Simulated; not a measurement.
# Ru4Ce2, a composed functional: a self-consistent calculation at fixed positions

Program: an electronic-structure code (development build), plane waves with its own PAW datasets. The cell is a known structure type with other elements put in, at an estimated volume. It was generated, and needn't be a real material.

## Input

Lengths are in Å, energies in eV and positions fractional. Keys for the starting density, mixing and convergence are left out.

```yaml
crystal:
  lattice:
    - [0.0, 3.83079, 3.83079]
    - [3.83079, 0.0, 3.83079]
    - [3.83079, 3.83079, 0.0]
  atoms:
    - { symbol: Ru, position: [0.625, 0.625, 0.625] }
    - { symbol: Ru, position: [0.125, 0.625, 0.625] }
    - { symbol: Ru, position: [0.625, 0.625, 0.125] }
    - { symbol: Ru, position: [0.625, 0.125, 0.625] }
    - { symbol: Ce, position: [0.0, 0.0, 0.0] }
    - { symbol: Ce, position: [0.25, 0.25, 0.25] }
kpoints:
  mp_grid: { grid: [2, 2, 2], shift: [0, 0, 0] }
magnetization:
  spin_polarized: false
scf:
  occupations: { method: fermi_dirac }
hamiltonian:
  pseudopotentials: { kind: paw }
  xc:
    exchange: pbe
    correlation: pbe
    exx: { coeff: 0.435, omega: 0.299 }
basis:
  ecutwfc: 420
```

## Result

The hybrid ran on the mesh above. Its free energy and density were then corrected to a 4×4×4 mesh, by adding the change that a PBE run showed between the two meshes.

- Free energy: -36689.6874 eV per cell, -6114.9479 eV per atom (its zero depends on the PAW datasets)
- Valence electrons: 88
- k-points at the start of the run: 3
- Spin: not polarised

Electrons near each atom are the smooth valence density's integral over a sphere (radii in Å: Ru 1.40, Ce 1.40). The spheres may overlap, only waves up to 11 Å⁻¹ are summed, and the values aren't ionic charges.

| Atom | Electrons |
|---|---|
| Ru 1 | 15.21 |
| Ru 2 | 15.21 |
| Ru 3 | 15.21 |
| Ru 4 | 15.21 |
| Ce 5 | 9.25 |
| Ce 6 | 9.25 |

Long-wave Fourier components of the smooth valence density, as its integral over the cell times exp(-iG·r), in electrons:

| h k l | d, Å | Re | Im |
|---|---|---|---|
| 0 0 1 | 4.423 | -10.4 | 10.4 |
| 0 1 0 | 4.423 | -10.4 | 10.4 |
| 1 0 0 | 4.423 | -10.4 | 10.4 |
| 1 1 1 | 4.423 | -10.4 | -10.4 |
| 0 1 -1 | 2.709 | 6.94 | 0.00 |
| 1 0 -1 | 2.709 | 6.94 | 0.00 |
| 1 1 2 | 2.709 | 6.94 | 0.00 |
| 1 2 1 | 2.709 | 6.94 | 0.00 |
| 1 -1 0 | 2.709 | 6.94 | 0.00 |
| 2 1 1 | 2.709 | 6.94 | 0.00 |
| 1 2 2 | 2.310 | 12.5 | -12.5 |
| 2 1 2 | 2.310 | 12.5 | -12.5 |
| 0 1 2 | 2.310 | 12.5 | 12.5 |
| 0 2 1 | 2.310 | 12.5 | 12.5 |

This state isn't known to be the ground state.
